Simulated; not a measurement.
# P3Ag3YCa2, HSE06: a self-consistent calculation at fixed positions

Program: an electronic-structure code (development build), plane waves with its own PAW datasets. The cell is a crystal's, with a point defect. It was generated, and needn't be a real material.

## Input

Lengths are in Å, energies in eV and positions fractional. Keys for the starting density, mixing and convergence are left out.

```yaml
crystal:
  lattice:
    - [7.190231, 0.122007, -0.042084]
    - [-3.489454, 5.984427, -0.226067]
    - [-0.024934, -0.169055, 4.190924]
  atoms:
    - { symbol: P, position: [0.332908, 0.652329, 0.011778] }
    - { symbol: P, position: [0.686501, 0.349108, 0.001682] }
    - { symbol: Ag, position: [0.227348, 0.976353, 0.992923] }
    - { symbol: Ag, position: [0.751347, 0.750637, 0.985301] }
    - { symbol: Ag, position: [0.024625, 0.273398, 0.046878] }
    - { symbol: "Y", position: [0.590324, 0.000811, 0.523896] }
    - { symbol: Ca, position: [0.435451, 0.423706, 0.48532] }
    - { symbol: Ca, position: [0.010995, 0.600061, 0.475651] }
    - { symbol: P, position: [0.998363, 0.010997, 0.53015] }
kpoints:
  mp_grid: { grid: [2, 2, 3], shift: [0, 0, 0] }
magnetization:
  spin_polarized: false
scf:
  occupations: { method: gaussian, width: 0.0796 }
hamiltonian:
  pseudopotentials: { kind: paw }
  xc: hse06
total_charge: -1
basis:
  ecutwfc: 420
```

## Result

The hybrid ran on the mesh above. Its free energy and density were then corrected to a 3×3×4 mesh, by adding the change that a PBE run showed between the two meshes.

- Free energy: -32530.1244 eV per cell, -3614.4583 eV per atom (its zero depends on the PAW datasets)
- Valence electrons: 104
- k-points at the start of the run: 8
- Spin: not polarised

Electrons near each atom are the smooth valence density's integral over a sphere (radii in Å: P 1.39, Ag 1.40, Y 1.40, Ca 1.40). The spheres may overlap, only waves up to 11 Å⁻¹ are summed, and the values aren't ionic charges.

| Atom | Electrons |
|---|---|
| P 1 | 4.63 |
| P 2 | 4.58 |
| Ag 3 | 18.17 |
| Ag 4 | 18.21 |
| Ag 5 | 18.24 |
| Y 6 | 8.89 |
| Ca 7 | 8.54 |
| Ca 8 | 8.58 |
| P 9 | 4.56 |

Long-wave Fourier components of the smooth valence density, as its integral over the cell times exp(-iG·r), in electrons:

| h k l | d, Å | Re | Im |
|---|---|---|---|
| 1 0 0 | 6.267 | 13.1 | -1.32 |
| 1 -1 0 | 6.083 | 11.0 | 0.08 |
| 0 1 0 | 6.028 | 8.46 | 3.46 |
| 0 0 1 | 4.180 | 27.0 | -2.71 |
| 2 -1 0 | 3.593 | -13.1 | 15.0 |
| 0 1 -1 | 3.573 | 16.2 | -1.90 |
| 1 0 -1 | 3.562 | 17.8 | 2.41 |
| 1 1 0 | 3.559 | -12.9 | -14.8 |
| 1 -1 1 | 3.499 | 17.1 | 1.12 |
| 1 -2 0 | 3.458 | -16.9 | -17.1 |
| 1 0 1 | 3.399 | 13.0 | -6.60 |
| 1 -1 -1 | 3.394 | 9.57 | -1.38 |
| 0 1 1 | 3.312 | 6.41 | 5.92 |
| 2 0 0 | 3.133 | -1.56 | -8.61 |

This state isn't known to be the ground state.
